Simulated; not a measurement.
# Nb6Sn2, PBE: a self-consistent calculation at fixed positions

Program: an electronic-structure code (development build), plane waves with its own PAW datasets. The cell is strained, with displaced atoms. It was generated, and needn't be a real material.

## Input

Lengths are in Å, energies in eV and positions fractional. Keys for the starting density, mixing and convergence are left out.

```yaml
crystal:
  lattice:
    - [5.269879, -0.034906, -0.070551]
    - [-0.034906, 5.348078, -0.058841]
    - [-0.070551, -0.058841, 5.363116]
  atoms:
    - { symbol: Nb, position: [0.25179, 0.004176, 0.508329] }
    - { symbol: Nb, position: [0.488481, 0.749891, 0.001372] }
    - { symbol: Nb, position: [0.751757, 0.00054, 0.496392] }
    - { symbol: Nb, position: [0.504607, 0.246076, 0.010844] }
    - { symbol: Nb, position: [0.006596, 0.503862, 0.75897] }
    - { symbol: Nb, position: [0.004638, 0.510362, 0.254396] }
    - { symbol: Sn, position: [0.990213, 0.995506, 0.011878] }
    - { symbol: Sn, position: [0.495087, 0.508909, 0.494861] }
kpoints:
  mp_grid: { grid: [4, 4, 4], shift: [0.5, 0.0, 0.5] }
magnetization:
  spin_polarized: false
scf:
  occupations: { method: fermi_dirac }
  lower_state_search: "off"
hamiltonian:
  pseudopotentials: { kind: paw }
  xc: pbe
basis:
  ecutwfc: 420
```

## Result

- Free energy: -39363.5527 eV per cell, -4920.4441 eV per atom (its zero depends on the PAW datasets)
- Energy extrapolated to zero smearing: -39363.3894 eV per cell
- Valence electrons: 106
- k-points at the start of the run: 32
- Spin: not polarised

Electrons near each atom are the smooth valence density's integral over a sphere (radii in Å: Nb 1.40, Sn 1.40). The spheres may overlap, only waves up to 11 Å⁻¹ are summed, and the values aren't ionic charges.

| Atom | Electrons |
|---|---|
| Nb 1 | 11.43 |
| Nb 2 | 11.42 |
| Nb 3 | 11.42 |
| Nb 4 | 11.39 |
| Nb 5 | 11.39 |
| Nb 6 | 11.42 |
| Sn 7 | 12.57 |
| Sn 8 | 12.56 |

Long-wave Fourier components of the smooth valence density, as its integral over the cell times exp(-iG·r), in electrons:

| h k l | d, Å | Re | Im |
|---|---|---|---|
| 0 0 1 | 5.361 | 0.27 | -1.75 |
| 0 1 0 | 5.347 | 0.29 | 1.61 |
| 1 0 0 | 5.268 | 0.01 | -0.84 |
| 0 1 -1 | 3.828 | 2.47 | 0.18 |
| 1 0 -1 | 3.809 | 1.89 | 0.29 |
| 1 -1 0 | 3.778 | 1.53 | 1.01 |
| 0 1 1 | 3.744 | 2.27 | -0.18 |
| 1 1 0 | 3.727 | 2.94 | 2.01 |
| 1 0 1 | 3.708 | 3.51 | 0.72 |
| 1 1 -1 | 3.111 | -0.76 | 1.90 |
| 1 -1 -1 | 3.093 | -1.03 | 0.42 |
| 1 -1 1 | 3.083 | -1.47 | -1.29 |
| 1 1 1 | 3.012 | 1.61 | 0.04 |
| 0 0 2 | 2.680 | 26.5 | -0.88 |

This state isn't known to be the ground state.
